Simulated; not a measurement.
# ThCl6Cs2, BLYP: a self-consistent calculation at fixed positions

Program: an electronic-structure code (development build), plane waves with its own PAW datasets. The cell matches entry 2310668 of the Crystallography Open Database, at 1.042 times its volume per atom.

## Input

Lengths are in Å, energies in eV and positions fractional. Keys for the starting density, mixing and convergence are left out.

```yaml
crystal:
  lattice:
    - [7.719479, 0.0, 0.0]
    - [-3.85974, 6.685268, 0.0]
    - [0.0, 0.0, 6.121647]
  atoms:
    - { symbol: Th, position: [0.0, 0.0, 0.0] }
    - { symbol: Cl, position: [0.178, 0.822, 0.256] }
    - { symbol: Cl, position: [0.178, 0.356, 0.256] }
    - { symbol: Cl, position: [0.644, 0.822, 0.256] }
    - { symbol: Cl, position: [0.822, 0.178, 0.744] }
    - { symbol: Cl, position: [0.356, 0.178, 0.744] }
    - { symbol: Cl, position: [0.822, 0.644, 0.744] }
    - { symbol: Cs, position: [0.3333, 0.6667, 0.75] }
    - { symbol: Cs, position: [0.6667, 0.3333, 0.25] }
kpoints:
  mp_grid: { grid: [3, 3, 3], shift: [0.0, 0.0, 0.0] }
magnetization:
  spin_polarized: false
scf:
  occupations: { method: fermi_dirac }
  lower_state_search: "off"
hamiltonian:
  pseudopotentials: { kind: paw }
  xc: blyp
basis:
  ecutwfc: 420
```

## Result

- Free energy: -31171.5479 eV per cell, -3463.5053 eV per atom (its zero depends on the PAW datasets)
- Energy extrapolated to zero smearing: -31171.5479 eV per cell
- Valence electrons: 72
- k-points at the start of the run: 10
- Spin: not polarised

Electrons near each atom are the smooth valence density's integral over a sphere (radii in Å: Th 1.40, Cl 1.28, Cs 1.40). The spheres may overlap, only waves up to 11 Å⁻¹ are summed, and the values aren't ionic charges.

| Atom | Electrons |
|---|---|
| Th 1 | 8.34 |
| Cl 2 | 6.19 |
| Cl 3 | 6.19 |
| Cl 4 | 6.19 |
| Cl 5 | 6.19 |
| Cl 6 | 6.19 |
| Cl 7 | 6.19 |
| Cs 8 | 6.67 |
| Cs 9 | 6.67 |

Long-wave Fourier components of the smooth valence density, as its integral over the cell times exp(-iG·r), in electrons:

| h k l | d, Å | Re | Im |
|---|---|---|---|
| 1 0 0 | 6.685 | 5.24 | 0.00 |
| 0 1 0 | 6.685 | 5.24 | 0.00 |
| 1 -1 0 | 6.685 | 5.24 | 0.00 |
| 0 0 1 | 6.122 | 7.18 | 0.00 |
| 1 0 1 | 4.515 | 5.07 | 0.00 |
| 1 0 -1 | 4.515 | 8.03 | 0.00 |
| 0 1 1 | 4.515 | 8.03 | 0.00 |
| 0 1 -1 | 4.515 | 5.07 | 0.00 |
| 1 -1 1 | 4.515 | 8.03 | 0.00 |
| 1 -1 -1 | 4.515 | 5.07 | 0.00 |
| 1 1 0 | 3.860 | 5.52 | 0.00 |
| 2 -1 0 | 3.860 | 5.52 | 0.00 |
| 1 -2 0 | 3.860 | 5.52 | 0.00 |
| 2 0 0 | 3.343 | -11.1 | 0.00 |

This state isn't known to be the ground state.
